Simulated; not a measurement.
# Ir4Cl4, PBEsol: a self-consistent calculation at fixed positions

Program: an electronic-structure code (development build), plane waves with its own PAW datasets. The cell is a known structure type with other elements put in, at an estimated volume. It was generated, and needn't be a real material.

## Input

Lengths are in Å, energies in eV and positions fractional. Keys for the starting density, mixing and convergence are left out.

```yaml
crystal:
  lattice:
    - [3.794912, 0.0, 0.0]
    - [0.0, 3.794912, 0.0]
    - [0.0, 0.0, 11.977964]
  atoms:
    - { symbol: Ir, position: [0.0, 0.0, 0.0] }
    - { symbol: Ir, position: [0.5, 0.0, 0.5] }
    - { symbol: Ir, position: [0.5, 0.5, 0.0] }
    - { symbol: Ir, position: [0.0, 0.5, 0.5] }
    - { symbol: Cl, position: [0.25, 0.25, 0.153] }
    - { symbol: Cl, position: [0.25, 0.25, 0.653] }
    - { symbol: Cl, position: [0.75, 0.75, 0.347] }
    - { symbol: Cl, position: [0.75, 0.75, 0.847] }
kpoints:
  mp_grid: { grid: [5, 5, 2], shift: [0.5, 0.5, 0.5] }
magnetization:
  spin_polarized: false
scf:
  occupations: { method: fermi_dirac }
  lower_state_search: "off"
hamiltonian:
  pseudopotentials: { kind: paw }
  xc: pbesol
basis:
  ecutwfc: 420
```

## Result

- Free energy: -51436.3717 eV per cell, -6429.5465 eV per atom (its zero depends on the PAW datasets)
- Energy extrapolated to zero smearing: -51436.1992 eV per cell
- Valence electrons: 96
- k-points at the start of the run: 6
- Spin: not polarised

Electrons near each atom are the smooth valence density's integral over a sphere (radii in Å: Ir 1.40, Cl 1.28). The spheres may overlap, only waves up to 11 Å⁻¹ are summed, and the values aren't ionic charges.

| Atom | Electrons |
|---|---|
| Ir 1 | 16.04 |
| Ir 2 | 16.04 |
| Ir 3 | 16.04 |
| Ir 4 | 16.04 |
| Cl 5 | 6.36 |
| Cl 6 | 6.36 |
| Cl 7 | 6.36 |
| Cl 8 | 6.36 |

Long-wave Fourier components of the smooth valence density, as its integral over the cell times exp(-iG·r), in electrons:

| h k l | d, Å | Re | Im |
|---|---|---|---|
| 0 0 2 | 5.989 | 50.5 | 0.00 |
| 0 1 2 | 3.206 | -13.8 | 0.00 |
| 0 1 -2 | 3.206 | 13.8 | 0.00 |
| 1 0 2 | 3.206 | -13.8 | 0.00 |
| 1 0 -2 | 3.206 | 13.8 | 0.00 |
| 0 0 4 | 2.994 | 28.9 | 0.00 |
| 1 1 0 | 2.683 | -11.4 | 0.00 |
| 1 -1 0 | 2.683 | 11.4 | 0.00 |
| 1 1 1 | 2.619 | 34.0 | 0.00 |
| 1 1 -1 | 2.619 | 34.0 | 0.00 |
| 1 -1 1 | 2.619 | 34.0 | 0.00 |
| 1 -1 -1 | 2.619 | 34.0 | 0.00 |
| 1 1 2 | 2.449 | 3.29 | 0.00 |
| 1 1 -2 | 2.449 | 3.29 | 0.00 |

This state isn't known to be the ground state.
